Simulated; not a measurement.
# Mn2Sb2Se4Br2, LDA +U: a self-consistent calculation at fixed positions

Program: an electronic-structure code (development build), plane waves with its own PAW datasets. The cell is a known structure type with other elements put in, at an estimated volume. It was generated, and needn't be a real material.

## Input

Lengths are in Å, energies in eV and positions fractional. Keys for the starting density, mixing and convergence are left out.

```yaml
crystal:
  lattice:
    - [0.0, 3.9460323, 0.0]
    - [6.49098683, -1.97301565, 0.0]
    - [0.17141284, 0.0, -9.8202905]
  atoms:
    - { symbol: Mn, position: [0.0, 0.0, 0.5], spin: 4.5 }
    - { symbol: Sb, position: [0.291, 0.582, 0.8094] }
    - { symbol: Sb, position: [0.709, 0.418, 0.1906] }
    - { symbol: Se, position: [0.924, 0.848, 0.757] }
    - { symbol: Se, position: [0.076, 0.152, 0.243] }
    - { symbol: Br, position: [0.366, 0.732, 0.4299] }
    - { symbol: Br, position: [0.634, 0.268, 0.5701] }
    - { symbol: Se, position: [0.36, 0.72, 0.04884] }
    - { symbol: Se, position: [0.64, 0.28, 0.95116] }
    - { symbol: Mn, position: [0.0, 0.0, 0.0], spin: -4.5 }
kpoints:
  mp_grid: { grid: [5, 3, 2], shift: [0.5, 0.0, 0.5] }
magnetization:
  spin_polarized: true
scf:
  occupations: { method: fermi_dirac }
  lower_state_search: "off"
hamiltonian:
  pseudopotentials: { kind: paw }
  xc: lda
  hubbard:
    projectors: all-electron-ortho-atomic
    sites: [{ species: Mn, l: d, u_eff: 6.22 }]
basis:
  ecutwfc: 420
```

## Result

- Free energy: -47275.5426 eV per cell, -4727.5543 eV per atom (its zero depends on the PAW datasets)
- Energy extrapolated to zero smearing: -47275.5425 eV per cell
- Valence electrons: 138
- k-points at the start of the run: 15
- Spin: collinear
- Total spin moment of the cell: about 0.0 μB

Electrons near each atom are the smooth valence density's integral over a sphere (radii in Å: Mn 1.40, Sb 1.40, Se 1.40, Br 1.40). The spheres may overlap, only waves up to 11 Å⁻¹ are summed, and the values aren't ionic charges. The spin moments are the program's own, from other spheres that don't overlap.

| Atom | Electrons | Spin moment, μB |
|---|---|---|
| Mn 1 | 13.77 | 4.56 |
| Sb 2 | 13.03 | -0.01 |
| Sb 3 | 13.03 | -0.01 |
| Se 4 | 15.10 | 0.00 |
| Se 5 | 15.10 | 0.00 |
| Br 6 | 6.06 | 0.02 |
| Br 7 | 6.06 | 0.02 |
| Se 8 | 15.09 | -0.01 |
| Se 9 | 15.09 | -0.01 |
| Mn 10 | 13.95 | -4.46 |

Long-wave Fourier components of the smooth valence density, as its integral over the cell times exp(-iG·r), in electrons:

| h k l | d, Å | Re | Im |
|---|---|---|---|
| 0 0 1 | 9.820 | 29.1 | 0.00 |
| 0 1 0 | 6.490 | 14.5 | 0.00 |
| 0 1 1 | 5.458 | -32.1 | 0.00 |
| 0 1 -1 | 5.372 | 10.2 | 0.00 |
| 0 0 2 | 4.910 | 9.64 | 0.00 |
| 0 1 2 | 3.949 | 16.9 | 0.00 |
| 0 1 -2 | 3.883 | 18.9 | 0.00 |
| 1 0 0 | 3.775 | 18.6 | 0.00 |
| 1 -1 0 | 3.775 | 18.6 | 0.00 |
| 1 0 1 | 3.530 | -11.9 | 0.00 |
| 1 -1 -1 | 3.530 | -11.9 | 0.00 |
| 1 0 -1 | 3.518 | -9.85 | 0.00 |
| 1 -1 1 | 3.518 | -9.85 | 0.00 |
| 0 0 3 | 3.273 | -7.60 | 0.00 |

This state isn't known to be the ground state.
